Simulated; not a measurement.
# Cd2In4S8, r2SCAN: a self-consistent calculation at fixed positions

Program: an electronic-structure code (development build), plane waves with its own PAW datasets. The cell matches entry 9012323 of the Crystallography Open Database, at 0.986 times its volume per atom.

## Input

Lengths are in Å, energies in eV and positions fractional. Keys for the starting density, mixing and convergence are left out.

```yaml
crystal:
  lattice:
    - [0.0, 5.37288, 5.37288]
    - [5.37288, 0.0, 5.37288]
    - [5.37288, 5.37288, 0.0]
  atoms:
    - { symbol: Cd, position: [0.0, 0.0, 0.0] }
    - { symbol: Cd, position: [0.25, 0.25, 0.25] }
    - { symbol: In, position: [0.625, 0.625, 0.625] }
    - { symbol: In, position: [0.125, 0.625, 0.625] }
    - { symbol: In, position: [0.625, 0.625, 0.125] }
    - { symbol: In, position: [0.625, 0.125, 0.625] }
    - { symbol: S, position: [0.386, 0.386, 0.386] }
    - { symbol: S, position: [0.408, 0.864, 0.864] }
    - { symbol: S, position: [0.386, 0.386, 0.842] }
    - { symbol: S, position: [0.864, 0.408, 0.864] }
    - { symbol: S, position: [0.842, 0.386, 0.386] }
    - { symbol: S, position: [0.864, 0.864, 0.864] }
    - { symbol: S, position: [0.386, 0.842, 0.386] }
    - { symbol: S, position: [0.864, 0.864, 0.408] }
kpoints:
  mp_grid: { grid: [3, 3, 3], shift: [0.0, 0.0, 0.0] }
magnetization:
  spin_polarized: false
scf:
  occupations: { method: fermi_dirac }
  lower_state_search: "off"
hamiltonian:
  pseudopotentials: { kind: paw }
  xc: r2scan
basis:
  ecutwfc: 500
```

## Result

- Free energy: -46241.2656 eV per cell, -3302.9475 eV per atom (its zero depends on the PAW datasets)
- Energy extrapolated to zero smearing: -46241.2656 eV per cell
- Valence electrons: 140
- k-points at the start of the run: 4
- Spin: not polarised

Electrons near each atom are the smooth valence density's integral over a sphere (radii in Å: Cd 1.40, In 1.40, S 1.32). The spheres may overlap, only waves up to 11 Å⁻¹ are summed, and the values aren't ionic charges.

| Atom | Electrons |
|---|---|
| Cd 1 | 18.72 |
| Cd 2 | 18.72 |
| In 3 | 11.47 |
| In 4 | 11.47 |
| In 5 | 11.47 |
| In 6 | 11.47 |
| S 7 | 5.44 |
| S 8 | 5.44 |
| S 9 | 5.44 |
| S 10 | 5.44 |
| S 11 | 5.44 |
| S 12 | 5.44 |
| S 13 | 5.44 |
| S 14 | 5.44 |

Long-wave Fourier components of the smooth valence density, as its integral over the cell times exp(-iG·r), in electrons:

| h k l | d, Å | Re | Im |
|---|---|---|---|
| 0 0 1 | 6.204 | -0.70 | 0.70 |
| 0 1 0 | 6.204 | -0.70 | 0.70 |
| 1 0 0 | 6.204 | -0.70 | 0.70 |
| 1 1 1 | 6.204 | -0.70 | -0.70 |
| 0 1 -1 | 3.799 | 31.1 | 0.00 |
| 1 0 -1 | 3.799 | 31.1 | 0.00 |
| 1 1 2 | 3.799 | 31.1 | 0.00 |
| 1 2 1 | 3.799 | 31.1 | 0.00 |
| 1 -1 0 | 3.799 | 31.1 | 0.00 |
| 2 1 1 | 3.799 | 31.1 | 0.00 |
| 0 1 2 | 3.240 | 24.8 | 24.8 |
| 0 2 1 | 3.240 | 24.8 | 24.8 |
| 1 0 2 | 3.240 | 24.8 | 24.8 |
| 1 1 -1 | 3.240 | 24.8 | -24.8 |

This state isn't known to be the ground state.
